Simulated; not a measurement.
# O3CH2, RPBE: a self-consistent calculation at fixed positions

Program: an electronic-structure code (development build), plane waves with its own PAW datasets. The system is an isolated atom, molecule or cluster in a periodic box.

## Input

Lengths are in Å, energies in eV and positions fractional. Keys for the starting density, mixing and convergence are left out.

```yaml
crystal:
  lattice:
    - [11.187796, 0.0, 0.0]
    - [0.0, 9.769049, 0.0]
    - [0.0, 0.0, 9.139677]
  atoms:
    - { symbol: O, position: [0.481236694, 0.601659305, 0.574228992] }
    - { symbol: C, position: [0.498237256, 0.490168473, 0.510512429] }
    - { symbol: O, position: [0.400216732, 0.398340695, 0.479264817] }
    - { symbol: O, position: [0.618996537, 0.455685975, 0.464653446] }
    - { symbol: H, position: [0.347826297, 0.458672474, 0.425771008] }
    - { symbol: H, position: [0.652173703, 0.40872138, 0.542901689] }
kpoints:
  mp_grid: { grid: [1, 1, 1], shift: [0.0, 0.0, 0.0] }
magnetization:
  spin_polarized: false
scf:
  occupations: { method: fermi_dirac, width: 0.0141 }
  lower_state_search: "off"
hamiltonian:
  pseudopotentials: { kind: paw }
  xc: rpbe
basis:
  ecutwfc: 420
```

## Result

- Free energy: -1989.8747 eV per cell, -331.6458 eV per atom (its zero depends on the PAW datasets)
- Energy extrapolated to zero smearing: -1989.8747 eV per cell
- Valence electrons: 24
- k-points at the start of the run: 1
- Spin: not polarised

Electrons near each atom are the smooth valence density's integral over a sphere (radii in Å: O 0.95, C 1.06, H 0.66). The spheres may overlap, only waves up to 11 Å⁻¹ are summed, and the values aren't ionic charges.

| Atom | Electrons |
|---|---|
| O 1 | 5.87 |
| C 2 | 5.09 |
| O 3 | 5.91 |
| O 4 | 5.94 |
| H 5 | 1.05 |
| H 6 | 1.16 |

Long-wave Fourier components of the smooth valence density, as its integral over the cell times exp(-iG·r), in electrons:

| h k l | d, Å | Re | Im |
|---|---|---|---|
| 1 0 0 | 11.188 | -19.8 | -0.18 |
| 0 1 0 | 9.769 | -20.3 | -2.43 |
| 0 0 1 | 9.140 | -22.0 | 0.69 |
| 1 1 0 | 7.359 | 16.3 | 0.62 |
| 1 -1 0 | 7.359 | 17.1 | -1.51 |
| 1 0 1 | 7.078 | 18.6 | -1.06 |
| 1 0 -1 | 7.078 | 17.7 | 1.31 |
| 0 1 1 | 6.674 | 16.2 | 2.25 |
| 0 1 -1 | 6.674 | 21.0 | 2.94 |
| 1 1 1 | 5.732 | -13.1 | 0.26 |
| 1 1 -1 | 5.732 | -16.6 | -1.97 |
| 1 -1 1 | 5.732 | -18.4 | 2.25 |
| 1 -1 -1 | 5.732 | -13.1 | 1.27 |
| 2 0 0 | 5.594 | 10.3 | 1.12 |

This state isn't known to be the ground state.
